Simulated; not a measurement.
# NiLi2F2, a composed functional: a self-consistent calculation at fixed positions

Program: an electronic-structure code (development build), plane waves with its own PAW datasets. The cell is a known structure type with other elements put in, then strained and with its atoms displaced. It was generated, and needn't be a real material.

## Input

Lengths are in Å, energies in eV and positions fractional. Keys for the starting density, mixing and convergence are left out.

```yaml
crystal:
  lattice:
    - [0.015272, 2.814123, 0.035681]
    - [3.835271, 0.02057, -0.003961]
    - [1.930048, 1.359401, -4.677041]
  atoms:
    - { symbol: Ni, position: [0.988396, 0.459039, 0.033307], spin: 2.0 }
    - { symbol: Li, position: [0.32904, 0.810087, 0.45855], spin: 0.0 }
    - { symbol: Li, position: [0.636279, 0.216547, 0.576245], spin: 0.0 }
    - { symbol: F, position: [0.379898, 0.346762, 0.301089], spin: 0.0 }
    - { symbol: F, position: [0.618038, 0.668753, 0.739634], spin: 0.0 }
kpoints:
  mp_grid: { grid: [7, 5, 4], shift: [0, 0, 0] }
magnetization:
  spin_polarized: true
scf:
  occupations: { method: fermi_dirac }
hamiltonian:
  pseudopotentials: { kind: paw }
  xc:
    exchange: pbe
    correlation: pbe
    exx: { coeff: 0.35, omega: 0.327 }
basis:
  ecutwfc: 420
```

## Result

- Free energy: -7864.0293 eV per cell, -1572.8059 eV per atom (its zero depends on the PAW datasets)
- Energy extrapolated to zero smearing: -7864.0173 eV per cell
- Valence electrons: 38
- k-points at the start of the run: 71
- Spin: collinear
- Total spin moment of the cell: about 1.2 μB

Electrons near each atom are the smooth valence density's integral over a sphere (radii in Å: Ni 1.38, Li 1.40, F 0.96). The spheres may overlap, only waves up to 11 Å⁻¹ are summed, and the values aren't ionic charges. The spin moments are the program's own, from other spheres that don't overlap.

| Atom | Electrons | Spin moment, μB |
|---|---|---|
| Ni 1 | 18.04 | 1.02 |
| Li 2 | 3.79 | 0.00 |
| Li 3 | 4.04 | 0.00 |
| F 4 | 6.89 | 0.04 |
| F 5 | 6.84 | 0.04 |

Long-wave Fourier components of the smooth valence density, as its integral over the cell times exp(-iG·r), in electrons:

| h k l | d, Å | Re | Im |
|---|---|---|---|
| 0 0 1 | 4.692 | 9.04 | -2.54 |
| 0 1 1 | 3.553 | -22.6 | 0.70 |
| 0 1 0 | 3.547 | -19.0 | -3.52 |
| 1 0 0 | 2.714 | 3.49 | 0.70 |
| 1 0 1 | 2.676 | 8.41 | -1.13 |
| 0 1 2 | 2.427 | -5.81 | 0.01 |
| 0 1 -1 | 2.421 | -3.89 | -4.81 |
| 0 0 2 | 2.346 | 5.02 | -3.25 |
| 1 1 1 | 2.280 | -5.40 | -2.75 |
| 1 -1 0 | 2.257 | -5.72 | 2.04 |
| 1 0 -1 | 2.118 | 20.2 | 4.63 |
| 1 1 0 | 2.066 | -10.1 | -3.42 |
| 1 0 2 | 2.066 | 18.3 | -5.72 |
| 1 -1 -1 | 2.051 | -8.05 | 0.55 |

This state isn't known to be the ground state.
